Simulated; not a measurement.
# HCl, r2SCAN: a self-consistent calculation at fixed positions

Program: an electronic-structure code (development build), plane waves with its own PAW datasets. The cell is a known structure type with other elements put in, then strained and with its atoms displaced. It was generated, and needn't be a real material.

## Input

Lengths are in Å, energies in eV and positions fractional. Keys for the starting density, mixing and convergence are left out.

```yaml
crystal:
  lattice:
    - [-2.615862, 2.624436, 0.00404]
    - [2.614339, 0.002842, 2.850246]
    - [2.62806, 2.63645, -0.009927]
  atoms:
    - { symbol: H, position: [0.999555, 0.929066, 0.112823] }
    - { symbol: Cl, position: [0.58235, 0.081795, 0.430932] }
kpoints:
  mp_grid: { grid: [6, 6, 6], shift: [0.0, 0.5, 0.0] }
magnetization:
  spin_polarized: false
scf:
  occupations: { method: fermi_dirac }
  lower_state_search: "off"
hamiltonian:
  pseudopotentials: { kind: paw }
  xc: r2scan
basis:
  ecutwfc: 500
```

## Result

- Free energy: -1097.6806 eV per cell, -548.8403 eV per atom (its zero depends on the PAW datasets)
- Energy extrapolated to zero smearing: -1097.6805 eV per cell
- Valence electrons: 8
- k-points at the start of the run: 108
- Spin: not polarised

Electrons near each atom are the smooth valence density's integral over a sphere (radii in Å: H 0.66, Cl 1.28). The spheres may overlap, only waves up to 11 Å⁻¹ are summed, and the values aren't ionic charges.

| Atom | Electrons |
|---|---|
| H 1 | 0.30 |
| Cl 2 | 5.97 |

Long-wave Fourier components of the smooth valence density, as its integral over the cell times exp(-iG·r), in electrons:

| h k l | d, Å | Re | Im |
|---|---|---|---|
| 0 0 1 | 3.127 | -2.96 | -1.87 |
| 1 0 0 | 3.112 | -2.71 | 1.82 |
| 0 1 1 | 3.111 | -3.21 | 0.15 |
| 1 -1 0 | 3.106 | -3.23 | -0.18 |
| 0 1 0 | 2.857 | 3.10 | -1.37 |
| 1 0 1 | 2.630 | 2.97 | -0.47 |
| 1 -1 -1 | 2.622 | 2.80 | -1.04 |
| 1 -1 1 | 1.937 | 1.13 | 0.29 |
| 1 0 -1 | 1.937 | 0.82 | -0.81 |
| 1 1 1 | 1.933 | 1.16 | -0.73 |
| 1 -2 -1 | 1.927 | 1.37 | 0.07 |
| 0 1 2 | 1.861 | 1.02 | 0.18 |
| 2 -1 0 | 1.853 | 1.03 | -0.57 |
| 0 1 -1 | 1.699 | -0.33 | 0.65 |

This state isn't known to be the ground state.
